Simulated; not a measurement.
# O12Ge4Cu4, PBE +U: a self-consistent calculation at fixed positions

Program: an electronic-structure code (development build), plane waves with its own PAW datasets. The cell matches entry 1520897 of the Crystallography Open Database, at 1.006 times its volume per atom.

## Input

Lengths are in Å, energies in eV and positions fractional. Keys for the starting density, mixing and convergence are left out.

```yaml
crystal:
  lattice:
    - [9.58746403, 0.0, 0.0]
    - [0.0, 8.44531677, 0.0]
    - [0.0, 0.0, 2.93938345]
  atoms:
    - { symbol: O, position: [0.1418, 0.083, 0.5] }
    - { symbol: O, position: [0.6418, 0.083, 0.5] }
    - { symbol: O, position: [0.3582, 0.917, 0.5] }
    - { symbol: O, position: [0.8582, 0.917, 0.5] }
    - { symbol: O, position: [0.1418, 0.417, 0.5] }
    - { symbol: O, position: [0.6418, 0.417, 0.5] }
    - { symbol: O, position: [0.3582, 0.583, 0.5] }
    - { symbol: O, position: [0.8582, 0.583, 0.5] }
    - { symbol: Ge, position: [0.0372, 0.25, 0.5] }
    - { symbol: Ge, position: [0.5372, 0.25, 0.5] }
    - { symbol: Ge, position: [0.4628, 0.75, 0.5] }
    - { symbol: Ge, position: [0.9628, 0.75, 0.5] }
    - { symbol: O, position: [0.432, 0.25, 0.0] }
    - { symbol: O, position: [0.932, 0.25, 0.0] }
    - { symbol: O, position: [0.068, 0.75, 0.0] }
    - { symbol: O, position: [0.568, 0.75, 0.0] }
    - { symbol: Cu, position: [0.25, 0.0, 0.0] }
    - { symbol: Cu, position: [0.75, 0.0, 0.0] }
    - { symbol: Cu, position: [0.25, 0.5, 0.0] }
    - { symbol: Cu, position: [0.75, 0.5, 0.0] }
kpoints:
  mp_grid: { grid: [2, 2, 6], shift: [0.0, 0.0, 0.5] }
magnetization:
  spin_polarized: true
scf:
  occupations: { method: fermi_dirac }
hamiltonian:
  pseudopotentials: { kind: paw }
  xc: pbe
  hubbard:
    projectors: all-electron-ortho-atomic
    sites: [{ species: Cu, l: d, u_eff: 2.97 }]
basis:
  ecutwfc: 420
```

## Result

- Free energy: -50480.9079 eV per cell, -2524.0454 eV per atom (its zero depends on the PAW datasets)
- Energy extrapolated to zero smearing: -50480.9061 eV per cell
- Valence electrons: 204
- k-points at the start of the run: 12 (the crystal's symmetry wasn't imposed)
- Spin: collinear

Electrons near each atom are the smooth valence density's integral over a sphere (radii in Å: O 0.95, Ge 1.40, Cu 1.40). The spheres may overlap, only waves up to 11 Å⁻¹ are summed, and the values aren't ionic charges. The spin moments are the program's own, from other spheres that don't overlap.

| Atom | Electrons | Spin moment, μB |
|---|---|---|
| O 1 | 5.79 | 0.12 |
| O 2 | 5.79 | -0.12 |
| O 3 | 5.79 | 0.12 |
| O 4 | 5.79 | -0.12 |
| O 5 | 5.79 | -0.12 |
| O 6 | 5.79 | 0.12 |
| O 7 | 5.79 | -0.12 |
| O 8 | 5.79 | 0.12 |
| Ge 9 | 14.97 | 0.00 |
| Ge 10 | 14.97 | 0.00 |
| Ge 11 | 14.97 | 0.00 |
| Ge 12 | 14.97 | 0.00 |
| O 13 | 5.77 | 0.00 |
| O 14 | 5.77 | 0.00 |
| O 15 | 5.77 | 0.00 |
| O 16 | 5.77 | 0.00 |
| Cu 17 | 19.04 | 0.67 |
| Cu 18 | 19.04 | -0.67 |
| Cu 19 | 19.04 | -0.67 |
| Cu 20 | 19.04 | 0.67 |

Long-wave Fourier components of the smooth valence density, as its integral over the cell times exp(-iG·r), in electrons:

| h k l | d, Å | Re | Im |
|---|---|---|---|
| 2 0 0 | 4.794 | -20.7 | 0.00 |
| 0 2 0 | 4.223 | 21.2 | 0.00 |
| 2 1 0 | 4.169 | -24.5 | 0.00 |
| 2 -1 0 | 4.169 | 24.5 | 0.00 |
| 2 2 0 | 3.169 | -110 | 0.00 |
| 2 -2 0 | 3.169 | -110 | 0.00 |
| 0 0 1 | 2.939 | 2.05 | 0.00 |
| 2 0 1 | 2.506 | -66.5 | 0.00 |
| 2 0 -1 | 2.506 | -66.5 | 0.00 |
| 2 3 0 | 2.428 | -25.9 | 0.00 |
| 2 -3 0 | 2.428 | 25.9 | 0.00 |
| 0 2 1 | 2.413 | 54.9 | 0.00 |
| 0 2 -1 | 2.413 | 54.9 | 0.00 |
| 2 1 1 | 2.402 | 41.5 | 0.00 |

This state isn't known to be the ground state.
